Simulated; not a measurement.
# SbO6Ba2, r2SCAN: a self-consistent calculation at fixed positions

Program: an electronic-structure code (development build), plane waves with its own PAW datasets. The cell is a crystal's, with a point defect. It was generated, and needn't be a real material.

## Input

Lengths are in Å, energies in eV and positions fractional. Keys for the starting density, mixing and convergence are left out.

```yaml
crystal:
  lattice:
    - [-0.021561, 4.221046, 4.10838]
    - [4.224194, -0.061452, 4.148271]
    - [4.201326, 4.238068, -0.038584]
  atoms:
    - { symbol: Sb, position: [0.002357, 0.989827, 0.018514] }
    - { symbol: O, position: [0.768788, 0.226044, 0.236145] }
    - { symbol: O, position: [0.228178, 0.746729, 0.240672] }
    - { symbol: O, position: [0.243427, 0.776652, 0.75076] }
    - { symbol: O, position: [0.758736, 0.252133, 0.778058] }
    - { symbol: O, position: [0.243348, 0.215757, 0.762808] }
    - { symbol: O, position: [0.772409, 0.771968, 0.219804] }
    - { symbol: Ba, position: [0.260902, 0.254551, 0.240033] }
    - { symbol: Ba, position: [0.726619, 0.767858, 0.768281] }
kpoints:
  mp_grid: { grid: [4, 4, 4], shift: [0.0, 0.5, 0.5] }
magnetization:
  spin_polarized: false
scf:
  occupations: { method: fermi_dirac }
  lower_state_search: "off"
hamiltonian:
  pseudopotentials: { kind: paw }
  xc: r2scan
basis:
  ecutwfc: 500
```

## Result

- Free energy: -21838.2959 eV per cell, -2426.4773 eV per atom (its zero depends on the PAW datasets)
- Energy extrapolated to zero smearing: -21838.0986 eV per cell
- Valence electrons: 71
- k-points at the start of the run: 32
- Spin: not polarised

Electrons near each atom are the smooth valence density's integral over a sphere (radii in Å: Sb 1.40, O 0.95, Ba 1.40). The spheres may overlap, only waves up to 11 Å⁻¹ are summed, and the values aren't ionic charges.

| Atom | Electrons |
|---|---|
| Sb 1 | 14.37 |
| O 2 | 5.62 |
| O 3 | 5.63 |
| O 4 | 5.53 |
| O 5 | 5.52 |
| O 6 | 5.58 |
| O 7 | 5.66 |
| Ba 8 | 7.32 |
| Ba 9 | 7.32 |

Long-wave Fourier components of the smooth valence density, as its integral over the cell times exp(-iG·r), in electrons:

| h k l | d, Å | Re | Im |
|---|---|---|---|
| 0 1 0 | 4.908 | 15.5 | 0.80 |
| 0 0 1 | 4.874 | 15.8 | -1.42 |
| 1 0 0 | 4.846 | 13.0 | -0.25 |
| 1 1 1 | 4.814 | 16.5 | -0.77 |
| 1 0 1 | 4.260 | 10.6 | -1.30 |
| 0 1 1 | 4.223 | 10.7 | 0.56 |
| 1 1 0 | 4.147 | 10.8 | 0.95 |
| 1 -1 0 | 3.015 | 6.83 | -0.81 |
| 0 1 -1 | 2.999 | 6.94 | 0.40 |
| 1 1 2 | 2.983 | 7.03 | -0.97 |
| 1 2 1 | 2.959 | 6.92 | -1.54 |
| 1 0 -1 | 2.959 | 6.62 | 3.82 |
| 2 1 1 | 2.944 | 6.98 | -1.41 |
| 1 -1 1 | 2.581 | 8.98 | -1.47 |

This state isn't known to be the ground state.
